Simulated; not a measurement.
# YRu2Si2, PBE: a self-consistent calculation at fixed positions

Program: an electronic-structure code (development build), plane waves with its own PAW datasets. The cell is strained, with displaced atoms. It was generated, and needn't be a real material.

## Input

Lengths are in Å, energies in eV and positions fractional. Keys for the starting density, mixing and convergence are left out.

```yaml
crystal:
  lattice:
    - [-0.007257, 4.17312, -0.019648]
    - [4.222653, -0.007257, 0.013927]
    - [2.091718, 2.105477, -4.828029]
  atoms:
    - { symbol: "Y", position: [0.026629, 0.007923, 0.989491] }
    - { symbol: Ru, position: [0.775408, 0.255963, 0.478861] }
    - { symbol: Ru, position: [0.2643, 0.720571, 0.49053] }
    - { symbol: Si, position: [0.359246, 0.398187, 0.21035] }
    - { symbol: Si, position: [0.619706, 0.602065, 0.769011] }
kpoints:
  mp_grid: { grid: [5, 5, 4], shift: [0.5, 0.5, 0.5] }
magnetization:
  spin_polarized: false
scf:
  occupations: { method: fermi_dirac }
  lower_state_search: "off"
hamiltonian:
  pseudopotentials: { kind: paw }
  xc: pbe
basis:
  ecutwfc: 420
```

## Result

- Free energy: -16880.9957 eV per cell, -3376.1991 eV per atom (its zero depends on the PAW datasets)
- Energy extrapolated to zero smearing: -16880.9400 eV per cell
- Valence electrons: 51
- k-points at the start of the run: 50
- Spin: not polarised

Electrons near each atom are the smooth valence density's integral over a sphere (radii in Å: Y 1.40, Ru 1.40, Si 1.40). The spheres may overlap, only waves up to 11 Å⁻¹ are summed, and the values aren't ionic charges.

| Atom | Electrons |
|---|---|
| Y 1 | 8.85 |
| Ru 2 | 15.28 |
| Ru 3 | 15.25 |
| Si 4 | 4.05 |
| Si 5 | 3.88 |

Long-wave Fourier components of the smooth valence density, as its integral over the cell times exp(-iG·r), in electrons:

| h k l | d, Å | Re | Im |
|---|---|---|---|
| 0 0 1 | 4.825 | -17.2 | -1.94 |
| 0 1 0 | 3.878 | 1.07 | -0.54 |
| 0 1 1 | 3.859 | 5.68 | 0.23 |
| 1 0 1 | 3.843 | 3.57 | -1.10 |
| 1 0 0 | 3.817 | 4.88 | -1.40 |
| 1 -1 0 | 2.973 | -11.5 | 3.36 |
| 1 1 1 | 2.963 | -11.8 | -1.35 |
| 0 1 -1 | 2.567 | 7.19 | -0.58 |
| 1 0 2 | 2.559 | 4.03 | -0.09 |
| 0 1 2 | 2.551 | 4.23 | 0.26 |
| 1 -1 1 | 2.544 | 20.7 | -1.83 |
| 1 0 -1 | 2.536 | 3.60 | -0.69 |
| 1 1 2 | 2.527 | 20.3 | 1.96 |
| 1 1 0 | 2.523 | 20.1 | -1.71 |

This state isn't known to be the ground state.
